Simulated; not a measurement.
# Ba2CoO6W, PBE +U: a self-consistent calculation at fixed positions

Program: an electronic-structure code (development build), plane waves with its own PAW datasets. The cell is strained, with displaced atoms. It was generated, and needn't be a real material.

## Input

Lengths are in Å, energies in eV and positions fractional. Keys for the starting density, mixing and convergence are left out.

```yaml
crystal:
  lattice:
    - [-0.045576, 4.058698, 4.066089]
    - [4.021845, -0.050758, 4.071271]
    - [3.94466, 3.986695, 0.026427]
  atoms:
    - { symbol: Ba, position: [0.261447, 0.19266, 0.266193] }
    - { symbol: Ba, position: [0.767592, 0.717135, 0.76512] }
    - { symbol: Co, position: [0.970141, 0.009401, 0.021914] }
    - { symbol: O, position: [0.771349, 0.267781, 0.239973] }
    - { symbol: O, position: [0.195277, 0.763802, 0.285194] }
    - { symbol: O, position: [0.269379, 0.775634, 0.68008] }
    - { symbol: O, position: [0.734712, 0.249438, 0.728896] }
    - { symbol: O, position: [0.282215, 0.263634, 0.707101] }
    - { symbol: O, position: [0.68341, 0.753914, 0.260378] }
    - { symbol: W, position: [0.481408, 0.498278, 0.502258] }
kpoints:
  mp_grid: { grid: [4, 4, 4], shift: [0.0, 0.0, 0.0] }
magnetization:
  spin_polarized: true
scf:
  occupations: { method: fermi_dirac }
hamiltonian:
  pseudopotentials: { kind: paw }
  xc: pbe
  hubbard:
    projectors: all-electron-ortho-atomic
    sites:
      - { species: Co, l: d, u_eff: 5.73 }
      - { species: W, l: d, u_eff: 2.83 }
basis:
  ecutwfc: 420
```

## Result

- Free energy: -30816.3865 eV per cell, -3081.6386 eV per atom (its zero depends on the PAW datasets)
- Energy extrapolated to zero smearing: -30816.3865 eV per cell
- Valence electrons: 87
- k-points at the start of the run: 36
- Spin: collinear
- Total spin moment of the cell: about 3.0 μB

Electrons near each atom are the smooth valence density's integral over a sphere (radii in Å: Ba 1.40, Co 1.39, O 0.95, W 1.40). The spheres may overlap, only waves up to 11 Å⁻¹ are summed, and the values aren't ionic charges. The spin moments are the program's own, from other spheres that don't overlap.

| Atom | Electrons | Spin moment, μB |
|---|---|---|
| Ba 1 | 7.51 | 0.00 |
| Ba 2 | 7.44 | 0.00 |
| Co 3 | 16.45 | 2.52 |
| O 4 | 5.77 | 0.04 |
| O 5 | 5.75 | 0.03 |
| O 6 | 5.80 | 0.02 |
| O 7 | 5.73 | 0.02 |
| O 8 | 5.85 | 0.02 |
| O 9 | 5.82 | 0.03 |
| W 10 | 13.83 | 0.02 |

Long-wave Fourier components of the smooth valence density, as its integral over the cell times exp(-iG·r), in electrons:

| h k l | d, Å | Re | Im |
|---|---|---|---|
| 0 1 0 | 4.712 | 5.76 | -0.72 |
| 1 0 0 | 4.704 | 2.58 | 1.48 |
| 1 1 1 | 4.633 | -1.34 | -1.76 |
| 0 0 1 | 4.593 | -1.34 | -2.57 |
| 1 1 0 | 4.055 | 23.1 | -0.47 |
| 1 0 1 | 4.047 | 22.6 | 5.25 |
| 0 1 1 | 4.005 | 22.7 | -6.28 |
| 1 -1 0 | 2.891 | 15.7 | 0.41 |
| 2 1 1 | 2.872 | 17.6 | -2.63 |
| 1 2 1 | 2.861 | 16.1 | 3.52 |
| 0 1 -1 | 2.857 | 15.4 | 1.54 |
| 1 0 -1 | 2.838 | 16.5 | 10.1 |
| 1 1 2 | 2.804 | 16.6 | -1.59 |
| 2 0 1 | 2.461 | 3.00 | 0.21 |

This state isn't known to be the ground state.
